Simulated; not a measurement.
# Te2Gd2S4, r2SCAN: a self-consistent calculation at fixed positions

Program: an electronic-structure code (development build), plane waves with its own PAW datasets. The cell is disordered. It was generated, and needn't be a real material.

## Input

Lengths are in Å, energies in eV and positions fractional. Keys for the starting density, mixing and convergence are left out.

```yaml
crystal:
  lattice:
    - [6.75656, 0.183713, 1.500911]
    - [0.235584, 4.823863, -0.937241]
    - [-0.167044, 3.606489, 5.758051]
  atoms:
    - { symbol: Te, position: [0.483398, 0.324261, 0.698475] }
    - { symbol: Te, position: [0.142292, 0.900226, 0.042444] }
    - { symbol: Gd, position: [0.888502, 0.464621, 0.899476] }
    - { symbol: Gd, position: [0.550715, 0.936731, 0.283861] }
    - { symbol: S, position: [0.881541, 0.512585, 0.352433] }
    - { symbol: S, position: [0.793634, 0.027257, 0.597629] }
    - { symbol: S, position: [0.414952, 0.528734, 0.021166] }
    - { symbol: S, position: [0.145379, 0.709905, 0.46869] }
kpoints:
  mp_grid: { grid: [3, 4, 3], shift: [0.0, 0.0, 0.0] }
magnetization:
  spin_polarized: false
scf:
  occupations: { method: fermi_dirac }
  lower_state_search: standard
hamiltonian:
  pseudopotentials: { kind: paw }
  xc: r2scan
basis:
  ecutwfc: 500
```

## Result

- Free energy: -36293.4565 eV per cell, -4536.6821 eV per atom (its zero depends on the PAW datasets)
- Energy extrapolated to zero smearing: -36293.3068 eV per cell
- Valence electrons: 92
- k-points at the start of the run: 19
- Spin: not polarised

Electrons near each atom are the smooth valence density's integral over a sphere (radii in Å: Te 1.40, Gd 1.40, S 1.32). The spheres may overlap, only waves up to 11 Å⁻¹ are summed, and the values aren't ionic charges.

| Atom | Electrons |
|---|---|
| Te 1 | 14.01 |
| Te 2 | 14.10 |
| Gd 3 | 15.75 |
| Gd 4 | 15.74 |
| S 5 | 5.24 |
| S 6 | 5.23 |
| S 7 | 5.24 |
| S 8 | 5.22 |

Long-wave Fourier components of the smooth valence density, as its integral over the cell times exp(-iG·r), in electrons:

| h k l | d, Å | Re | Im |
|---|---|---|---|
| 1 0 0 | 6.815 | -4.22 | 4.21 |
| 0 0 1 | 6.250 | 11.0 | 0.81 |
| 1 0 1 | 5.066 | 10.5 | -3.43 |
| 0 1 0 | 4.592 | -1.54 | 3.03 |
| 0 1 1 | 4.560 | 14.7 | -17.5 |
| 1 0 -1 | 4.252 | 16.5 | -9.49 |
| 1 1 1 | 3.966 | -1.51 | -6.07 |
| 1 -1 0 | 3.868 | -16.3 | -16.3 |
| 1 1 0 | 3.750 | -0.98 | 1.48 |
| 1 -1 -1 | 3.635 | -14.4 | -21.8 |
| 2 0 0 | 3.407 | 17.4 | 0.90 |
| 2 0 1 | 3.238 | -17.5 | 3.26 |
| 0 1 -1 | 3.195 | -20.9 | 21.5 |
| 0 1 2 | 3.163 | -7.36 | -2.01 |

This state isn't known to be the ground state.
